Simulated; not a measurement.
# Sr2Sn4Ag3, a composed functional: a self-consistent calculation at fixed positions

Program: an electronic-structure code (development build), plane waves with its own PAW datasets. The cell is a crystal's, with a point defect. It was generated, and needn't be a real material.

## Input

Lengths are in Å, energies in eV and positions fractional. Keys for the starting density, mixing and convergence are left out.

```yaml
crystal:
  lattice:
    - [-2.458833, 2.311836, 5.879068]
    - [4.915313, 0.011628, -0.005566]
    - [0.023255, 9.378513, -0.042963]
  atoms:
    - { symbol: Sr, position: [0.014186, 0.041308, 0.018539] }
    - { symbol: Sr, position: [0.008152, 0.007887, 0.488872] }
    - { symbol: Sn, position: [0.737424, 0.396805, 0.32671] }
    - { symbol: Sn, position: [0.75375, 0.401582, 0.820632] }
    - { symbol: Sn, position: [0.242303, 0.628055, 0.18545] }
    - { symbol: Sn, position: [0.287063, 0.648298, 0.66882] }
    - { symbol: Ag, position: [0.517861, 0.248309, 0.609079] }
    - { symbol: Ag, position: [0.489423, 0.259463, 0.125506] }
    - { symbol: Ag, position: [0.504109, 0.752055, 0.387839] }
kpoints:
  mp_grid: { grid: [3, 4, 2], shift: [0.5, 0.0, 0.5] }
magnetization:
  spin_polarized: false
scf:
  occupations: { method: fermi_dirac }
  lower_state_search: "off"
hamiltonian:
  pseudopotentials: { kind: paw }
  xc: { exchange: pbe, correlation: pbe }
basis:
  ecutwfc: 420
```

## Result

- Free energy: -53959.0257 eV per cell, -5995.4473 eV per atom (its zero depends on the PAW datasets)
- Energy extrapolated to zero smearing: -53958.9555 eV per cell
- Valence electrons: 133
- k-points at the start of the run: 12
- Spin: not polarised

Electrons near each atom are the smooth valence density's integral over a sphere (radii in Å: Sr 1.40, Sn 1.40, Ag 1.40). The spheres may overlap, only waves up to 11 Å⁻¹ are summed, and the values aren't ionic charges.

| Atom | Electrons |
|---|---|
| Sr 1 | 7.95 |
| Sr 2 | 7.96 |
| Sn 3 | 12.36 |
| Sn 4 | 12.13 |
| Sn 5 | 12.22 |
| Sn 6 | 12.27 |
| Ag 7 | 18.15 |
| Ag 8 | 18.06 |
| Ag 9 | 18.16 |

Long-wave Fourier components of the smooth valence density, as its integral over the cell times exp(-iG·r), in electrons:

| h k l | d, Å | Re | Im |
|---|---|---|---|
| 0 0 1 | 8.740 | -16.6 | -15.1 |
| 1 0 1 | 5.992 | 13.2 | 6.69 |
| 1 0 0 | 5.887 | -38.1 | 0.40 |
| 1 -1 0 | 4.540 | -13.8 | -16.7 |
| 0 1 0 | 4.532 | -18.7 | -14.1 |
| 0 0 2 | 4.370 | -7.25 | -15.8 |
| 1 0 2 | 4.343 | -24.4 | 15.3 |
| 0 1 1 | 4.284 | 7.26 | -12.3 |
| 1 -1 1 | 4.271 | 10.6 | -13.4 |
| 1 0 -1 | 4.224 | 16.9 | -10.4 |
| 1 -1 -1 | 3.823 | -5.05 | -6.77 |
| 0 1 -1 | 3.805 | -8.32 | -12.4 |
| 0 1 2 | 3.401 | 4.29 | -5.90 |
| 1 -1 2 | 3.385 | 5.25 | 2.94 |

This state isn't known to be the ground state.
